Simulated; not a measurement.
# SmAs, PBE: a self-consistent calculation at fixed positions

Program: an electronic-structure code (development build), plane waves with its own PAW datasets. The cell matches entry 9008714 of the Crystallography Open Database, at 1.004 times its volume per atom.

## Input

Lengths are in Å, energies in eV and positions fractional. Keys for the starting density, mixing and convergence are left out.

```yaml
crystal:
  lattice:
    - [0.0, 2.963935, 2.963935]
    - [2.963935, 0.0, 2.963935]
    - [2.963935, 2.963935, 0.0]
  atoms:
    - { symbol: Sm, position: [0.0, 0.0, 0.0] }
    - { symbol: As, position: [0.5, 0.5, 0.5] }
kpoints:
  mp_grid: { grid: [5, 5, 5], shift: [0.0, 0.0, 0.0] }
magnetization:
  spin_polarized: false
scf:
  occupations: { method: fermi_dirac }
  lower_state_search: "off"
hamiltonian:
  pseudopotentials: { kind: paw }
  xc: pbe
basis:
  ecutwfc: 420
```

## Result

- Free energy: -13099.0130 eV per cell, -6549.5065 eV per atom (its zero depends on the PAW datasets)
- Energy extrapolated to zero smearing: -13098.6098 eV per cell
- Valence electrons: 31
- k-points at the start of the run: 10
- Spin: not polarised

Electrons near each atom are the smooth valence density's integral over a sphere (radii in Å: Sm 1.40, As 1.40). The spheres may overlap, only waves up to 11 Å⁻¹ are summed, and the values aren't ionic charges.

| Atom | Electrons |
|---|---|
| Sm 1 | 13.65 |
| As 2 | 14.19 |

Long-wave Fourier components of the smooth valence density, as its integral over the cell times exp(-iG·r), in electrons:

| h k l | d, Å | Re | Im |
|---|---|---|---|
| 1 1 1 | 3.422 | -1.27 | 0.00 |
| 0 0 1 | 3.422 | -1.27 | 0.00 |
| 0 1 0 | 3.422 | -1.27 | 0.00 |
| 1 0 0 | 3.422 | -1.27 | 0.00 |
| 0 1 1 | 2.964 | 18.5 | 0.00 |
| 1 0 1 | 2.964 | 18.5 | 0.00 |
| 1 1 0 | 2.964 | 18.5 | 0.00 |
| 0 1 -1 | 2.096 | 13.0 | 0.00 |
| 1 0 -1 | 2.096 | 13.0 | 0.00 |
| 1 1 2 | 2.096 | 13.0 | 0.00 |
| 1 2 1 | 2.096 | 13.0 | 0.00 |
| 1 -1 0 | 2.096 | 13.0 | 0.00 |
| 2 1 1 | 2.096 | 13.0 | 0.00 |
| 2 2 1 | 1.787 | -2.16 | 0.00 |

This state isn't known to be the ground state.
